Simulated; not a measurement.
# LaZn, PBE: a self-consistent calculation at fixed positions

Program: an electronic-structure code (development build), plane waves with its own PAW datasets. The cell is a known structure type with other elements put in, then strained and with its atoms displaced. It was generated, and needn't be a real material.

## Input

Lengths are in Å, energies in eV and positions fractional. Keys for the starting density, mixing and convergence are left out.

```yaml
crystal:
  lattice:
    - [3.713774, -0.045467, -0.09273]
    - [-0.045467, 3.866017, 0.023383]
    - [-0.09273, 0.023383, 3.82536]
  atoms:
    - { symbol: La, position: [0.001131, 0.007667, 0.028492] }
    - { symbol: Zn, position: [0.517069, 0.446883, 0.476382] }
kpoints:
  mp_grid: { grid: [5, 5, 5], shift: [0.5, 0.0, 0.0] }
magnetization:
  spin_polarized: false
scf:
  occupations: { method: fermi_dirac }
  lower_state_search: "off"
hamiltonian:
  pseudopotentials: { kind: paw }
  xc: pbe
basis:
  ecutwfc: 420
```

## Result

- Free energy: -9569.6807 eV per cell, -4784.8403 eV per atom (its zero depends on the PAW datasets)
- Energy extrapolated to zero smearing: -9569.6487 eV per cell
- Valence electrons: 23
- k-points at the start of the run: 63
- Spin: not polarised

Electrons near each atom are the smooth valence density's integral over a sphere (radii in Å: La 1.40, Zn 1.40). The spheres may overlap, only waves up to 11 Å⁻¹ are summed, and the values aren't ionic charges.

| Atom | Electrons |
|---|---|
| La 1 | 8.22 |
| Zn 2 | 11.18 |

Long-wave Fourier components of the smooth valence density, as its integral over the cell times exp(-iG·r), in electrons:

| h k l | d, Å | Re | Im |
|---|---|---|---|
| 0 1 0 | 3.865 | -3.35 | -3.44 |
| 0 0 1 | 3.822 | -3.89 | -2.43 |
| 1 0 0 | 3.710 | -3.93 | 0.97 |
| 0 1 1 | 2.733 | 10.3 | 2.96 |
| 1 0 -1 | 2.729 | 11.0 | -1.45 |
| 1 -1 0 | 2.708 | 10.4 | -3.25 |
| 0 1 -1 | 2.702 | 11.0 | 1.89 |
| 1 1 0 | 2.645 | 10.7 | 1.59 |
| 1 0 1 | 2.599 | 10.6 | -0.23 |
| 1 -1 -1 | 2.257 | -3.61 | 4.34 |
| 1 1 -1 | 2.203 | -4.77 | -0.28 |
| 1 -1 1 | 2.166 | -4.52 | 1.67 |
| 1 1 1 | 2.148 | -4.37 | -2.89 |
| 0 2 0 | 1.933 | 6.08 | 3.71 |

This state isn't known to be the ground state.
